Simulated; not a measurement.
# Dy2Pd6B2, PBE: a self-consistent calculation at fixed positions

Program: an electronic-structure code (development build), plane waves with its own PAW datasets. The cell is disordered. It was generated, and needn't be a real material.

## Input

Lengths are in Å, energies in eV and positions fractional. Keys for the starting density, mixing and convergence are left out.

```yaml
crystal:
  lattice:
    - [6.209096, -1.581583, -1.795617]
    - [2.115617, 4.686805, 0.112037]
    - [-1.102659, -1.294754, 4.984034]
  atoms:
    - { symbol: Dy, position: [0.214403, 0.229268, 0.203197] }
    - { symbol: Dy, position: [0.818444, 0.65402, 0.295583] }
    - { symbol: Pd, position: [0.478144, 0.138587, 0.879347] }
    - { symbol: Pd, position: [0.369765, 0.674605, 0.973307] }
    - { symbol: Pd, position: [0.320281, 0.773861, 0.43943] }
    - { symbol: Pd, position: [0.839937, 0.143898, 0.276514] }
    - { symbol: Pd, position: [0.764039, 0.3516, 0.735384] }
    - { symbol: Pd, position: [0.972951, 0.765915, 0.890912] }
    - { symbol: B, position: [0.567723, 0.011155, 0.455834] }
    - { symbol: B, position: [0.095294, 0.993494, 0.644586] }
kpoints:
  mp_grid: { grid: [3, 4, 4], shift: [0.0, 0.5, 0.5] }
magnetization:
  spin_polarized: false
scf:
  occupations: { method: fermi_dirac }
  lower_state_search: "off"
hamiltonian:
  pseudopotentials: { kind: paw }
  xc: pbe
basis:
  ecutwfc: 420
```

## Result

- Free energy: -63351.9983 eV per cell, -6335.1998 eV per atom (its zero depends on the PAW datasets)
- Energy extrapolated to zero smearing: -63351.2232 eV per cell
- Valence electrons: 154
- k-points at the start of the run: 24
- Spin: not polarised

Electrons near each atom are the smooth valence density's integral over a sphere (radii in Å: Dy 1.40, Pd 1.40, B 1.15). The spheres may overlap, only waves up to 11 Å⁻¹ are summed, and the values aren't ionic charges.

| Atom | Electrons |
|---|---|
| Dy 1 | 18.11 |
| Dy 2 | 18.27 |
| Pd 3 | 17.45 |
| Pd 4 | 17.42 |
| Pd 5 | 17.63 |
| Pd 6 | 17.66 |
| Pd 7 | 17.43 |
| Pd 8 | 17.48 |
| B 9 | 2.70 |
| B 10 | 2.61 |

Long-wave Fourier components of the smooth valence density, as its integral over the cell times exp(-iG·r), in electrons:

| h k l | d, Å | Re | Im |
|---|---|---|---|
| 1 0 0 | 6.112 | 3.03 | 2.32 |
| 0 1 0 | 4.916 | 4.25 | 5.10 |
| 0 0 1 | 4.691 | 16.2 | -12.9 |
| 1 0 -1 | 4.628 | 0.54 | 4.59 |
| 1 1 -1 | 3.989 | 4.96 | 4.25 |
| 1 1 0 | 3.936 | 8.93 | -4.08 |
| 0 1 -1 | 3.916 | -0.79 | 1.86 |
| 1 -1 0 | 3.733 | -15.3 | -13.7 |
| 1 0 1 | 3.199 | -8.95 | -20.6 |
| 2 0 -1 | 3.139 | 13.1 | -26.6 |
| 2 0 0 | 3.056 | -20.9 | 42.7 |
| 0 1 1 | 3.037 | -1.09 | -5.89 |
| 1 -1 -1 | 2.971 | -13.2 | 16.0 |
| 2 1 -1 | 2.961 | 3.00 | -10.5 |

This state isn't known to be the ground state.
